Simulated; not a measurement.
# Mn4Ge4Er4, PBE: a self-consistent calculation at fixed positions

Program: an electronic-structure code (development build), plane waves with its own PAW datasets. The cell is strained, with displaced atoms. It was generated, and needn't be a real material.

## Input

Lengths are in Å, energies in eV and positions fractional. Keys for the starting density, mixing and convergence are left out.

```yaml
crystal:
  lattice:
    - [7.267791, 0.125039, 0.108189]
    - [0.073081, 3.927443, 0.053483]
    - [0.125428, 0.106087, 7.79535]
  atoms:
    - { symbol: Mn, position: [0.135485, 0.246223, 0.054128] }
    - { symbol: Mn, position: [0.352117, 0.761944, 0.573014] }
    - { symbol: Mn, position: [0.652642, 0.250592, 0.441102] }
    - { symbol: Mn, position: [0.861611, 0.76576, 0.930621] }
    - { symbol: Ge, position: [0.281444, 0.235073, 0.369084] }
    - { symbol: Ge, position: [0.225715, 0.750019, 0.872569] }
    - { symbol: Ge, position: [0.765271, 0.253766, 0.11784] }
    - { symbol: Ge, position: [0.731322, 0.740489, 0.620779] }
    - { symbol: Er, position: [0.040563, 0.252454, 0.679165] }
    - { symbol: Er, position: [0.462935, 0.759006, 0.189185] }
    - { symbol: Er, position: [0.533932, 0.255622, 0.820413] }
    - { symbol: Er, position: [0.981195, 0.771645, 0.314365] }
kpoints:
  mp_grid: { grid: [3, 5, 3], shift: [0.0, 0.5, 0.0] }
magnetization:
  spin_polarized: false
scf:
  occupations: { method: fermi_dirac }
  lower_state_search: "off"
hamiltonian:
  pseudopotentials: { kind: paw }
  xc: pbe
basis:
  ecutwfc: 420
```

## Result

- Free energy: -81121.6127 eV per cell, -6760.1344 eV per atom (its zero depends on the PAW datasets)
- Energy extrapolated to zero smearing: -81120.3651 eV per cell
- Valence electrons: 204
- k-points at the start of the run: 23
- Spin: not polarised

Electrons near each atom are the smooth valence density's integral over a sphere (radii in Å: Mn 1.40, Ge 1.40, Er 1.40). The spheres may overlap, only waves up to 11 Å⁻¹ are summed, and the values aren't ionic charges.

| Atom | Electrons |
|---|---|
| Mn 1 | 14.48 |
| Mn 2 | 14.45 |
| Mn 3 | 14.43 |
| Mn 4 | 14.45 |
| Ge 5 | 13.22 |
| Ge 6 | 13.27 |
| Ge 7 | 13.17 |
| Ge 8 | 13.20 |
| Er 9 | 20.10 |
| Er 10 | 20.13 |
| Er 11 | 20.07 |
| Er 12 | 20.07 |

Long-wave Fourier components of the smooth valence density, as its integral over the cell times exp(-iG·r), in electrons:

| h k l | d, Å | Re | Im |
|---|---|---|---|
| 0 0 1 | 7.791 | 0.19 | 1.55 |
| 1 0 0 | 7.262 | 1.20 | -2.44 |
| 1 0 1 | 5.394 | 4.48 | 1.26 |
| 1 0 -1 | 5.234 | 5.55 | -0.53 |
| 0 1 0 | 3.925 | 4.86 | -0.25 |
| 0 0 2 | 3.895 | -11.5 | 0.70 |
| 2 0 0 | 3.631 | 7.37 | -2.94 |
| 0 1 1 | 3.543 | 10.3 | -5.02 |
| 1 1 0 | 3.505 | 4.40 | -0.61 |
| 1 0 2 | 3.477 | 8.59 | 4.44 |
| 0 1 -1 | 3.468 | -11.2 | 2.57 |
| 1 -1 0 | 3.403 | -0.66 | -3.21 |
| 1 0 -2 | 3.390 | -4.24 | 4.74 |
| 2 0 1 | 3.330 | 16.1 | -2.51 |

This state isn't known to be the ground state.
